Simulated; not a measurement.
# Lu2YI6Re, a composed functional: a self-consistent calculation at fixed positions

Program: an electronic-structure code (development build), plane waves with its own PAW datasets. The cell is a known structure type with other elements put in, at an estimated volume. It was generated, and needn't be a real material.

## Input

Lengths are in Å, energies in eV and positions fractional. Keys for the starting density, mixing and convergence are left out.

```yaml
crystal:
  lattice:
    - [0.0, 5.30158884, 5.30158884]
    - [5.30158884, 0.0, 5.30158884]
    - [5.30158884, 5.30158884, 0.0]
  atoms:
    - { symbol: Lu, position: [0.25, 0.25, 0.25] }
    - { symbol: Lu, position: [0.75, 0.75, 0.75] }
    - { symbol: "Y", position: [0.5, 0.5, 0.5] }
    - { symbol: I, position: [0.75, 0.25, 0.25] }
    - { symbol: I, position: [0.25, 0.75, 0.25] }
    - { symbol: I, position: [0.25, 0.75, 0.75] }
    - { symbol: I, position: [0.75, 0.25, 0.75] }
    - { symbol: I, position: [0.25, 0.25, 0.75] }
    - { symbol: I, position: [0.75, 0.75, 0.25] }
    - { symbol: Re, position: [0.0, 0.0, 0.0] }
kpoints:
  mp_grid: { grid: [3, 3, 3], shift: [0.0, 0.0, 0.0] }
magnetization:
  spin_polarized: false
scf:
  occupations: { method: gaussian, width: 0.0665 }
  lower_state_search: "off"
hamiltonian:
  pseudopotentials: { kind: paw }
  xc: { exchange: rpbe, correlation: lda }
basis:
  ecutwfc: 420
```

## Result

- Free energy: -90013.3283 eV per cell, -9001.3328 eV per atom (its zero depends on the PAW datasets)
- Energy extrapolated to zero smearing: -90013.3231 eV per cell
- Valence electrons: 178
- k-points at the start of the run: 4
- Spin: not polarised

Electrons near each atom are the smooth valence density's integral over a sphere (radii in Å: Lu 1.40, Y 1.40, I 1.40, Re 1.40). The spheres may overlap, only waves up to 11 Å⁻¹ are summed, and the values aren't ionic charges.

| Atom | Electrons |
|---|---|
| Lu 1 | 22.58 |
| Lu 2 | 22.58 |
| Y 3 | 9.50 |
| I 4 | 15.32 |
| I 5 | 15.32 |
| I 6 | 15.32 |
| I 7 | 15.32 |
| I 8 | 15.32 |
| I 9 | 15.32 |
| Re 10 | 13.89 |

Long-wave Fourier components of the smooth valence density, as its integral over the cell times exp(-iG·r), in electrons:

| h k l | d, Å | Re | Im |
|---|---|---|---|
| 0 0 1 | 6.122 | 3.98 | 0.00 |
| 0 1 0 | 6.122 | 3.98 | 0.00 |
| 1 0 0 | 6.122 | 3.98 | 0.00 |
| 1 1 1 | 6.122 | 3.98 | 0.00 |
| 0 1 1 | 5.302 | 5.86 | 0.00 |
| 1 0 1 | 5.302 | 5.86 | 0.00 |
| 1 1 0 | 5.302 | 5.86 | 0.00 |
| 1 2 1 | 3.749 | 30.9 | 0.00 |
| 2 1 1 | 3.749 | 30.9 | 0.00 |
| 0 1 -1 | 3.749 | 30.9 | 0.00 |
| 1 0 -1 | 3.749 | 30.9 | 0.00 |
| 1 1 2 | 3.749 | 30.9 | 0.00 |
| 1 -1 0 | 3.749 | 30.9 | 0.00 |
| 0 1 2 | 3.197 | 3.27 | 0.00 |

This state isn't known to be the ground state.
